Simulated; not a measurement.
# RbCd4As3, PBE: a self-consistent calculation at fixed positions

Program: an electronic-structure code (development build), plane waves with its own PAW datasets. The cell is strained, with displaced atoms. It was generated, and needn't be a real material.

## Input

Lengths are in Å, energies in eV and positions fractional. Keys for the starting density, mixing and convergence are left out.

```yaml
crystal:
  lattice:
    - [4.484557, -0.109998, 0.004656]
    - [-2.337539, 3.933106, -0.053342]
    - [-2.261218, 1.1856, 12.805629]
  atoms:
    - { symbol: Rb, position: [0.429722, 0.40392, 0.495282] }
    - { symbol: Cd, position: [0.989122, 0.906347, 0.258502] }
    - { symbol: Cd, position: [0.949197, 0.093646, 0.753715] }
    - { symbol: Cd, position: [0.295204, 0.641661, 0.91138] }
    - { symbol: Cd, position: [0.827132, 0.391622, 0.125483] }
    - { symbol: As, position: [0.222861, 0.756236, 0.682129] }
    - { symbol: As, position: [0.766687, 0.280656, 0.311093] }
    - { symbol: As, position: [0.978042, 0.957298, 0.016216] }
kpoints:
  mp_grid: { grid: [5, 5, 2], shift: [0.5, 0.5, 0.0] }
magnetization:
  spin_polarized: false
scf:
  occupations: { method: fermi_dirac }
  lower_state_search: "off"
hamiltonian:
  pseudopotentials: { kind: paw }
  xc: pbe
basis:
  ecutwfc: 420
```

## Result

- Free energy: -50854.4197 eV per cell, -6356.8025 eV per atom (its zero depends on the PAW datasets)
- Energy extrapolated to zero smearing: -50854.4106 eV per cell
- Valence electrons: 134
- k-points at the start of the run: 26
- Spin: not polarised

Electrons near each atom are the smooth valence density's integral over a sphere (radii in Å: Rb 1.40, Cd 1.40, As 1.40). The spheres may overlap, only waves up to 11 Å⁻¹ are summed, and the values aren't ionic charges.

| Atom | Electrons |
|---|---|
| Rb 1 | 7.48 |
| Cd 2 | 18.82 |
| Cd 3 | 18.69 |
| Cd 4 | 18.61 |
| Cd 5 | 18.84 |
| As 6 | 13.96 |
| As 7 | 14.22 |
| As 8 | 13.98 |

Long-wave Fourier components of the smooth valence density, as its integral over the cell times exp(-iG·r), in electrons:

| h k l | d, Å | Re | Im |
|---|---|---|---|
| 0 0 1 | 12.822 | 24.2 | -5.45 |
| 0 0 2 | 6.411 | -26.4 | -2.23 |
| 0 0 3 | 4.274 | 17.0 | 1.82 |
| 1 -1 -1 | 3.937 | 27.2 | 7.39 |
| 1 -1 0 | 3.893 | -6.22 | 5.29 |
| 0 1 0 | 3.864 | 8.91 | 2.45 |
| 0 1 1 | 3.779 | -17.7 | 13.0 |
| 1 0 0 | 3.776 | 42.3 | 4.12 |
| 1 0 -1 | 3.735 | -18.8 | 9.74 |
| 1 -1 -2 | 3.647 | 23.6 | -5.35 |
| 0 1 -1 | 3.626 | 15.7 | 3.31 |
| 1 -1 1 | 3.544 | -31.1 | 8.20 |
| 1 0 1 | 3.519 | 48.4 | -6.86 |
| 0 1 2 | 3.425 | -23.9 | 6.54 |

This state isn't known to be the ground state.
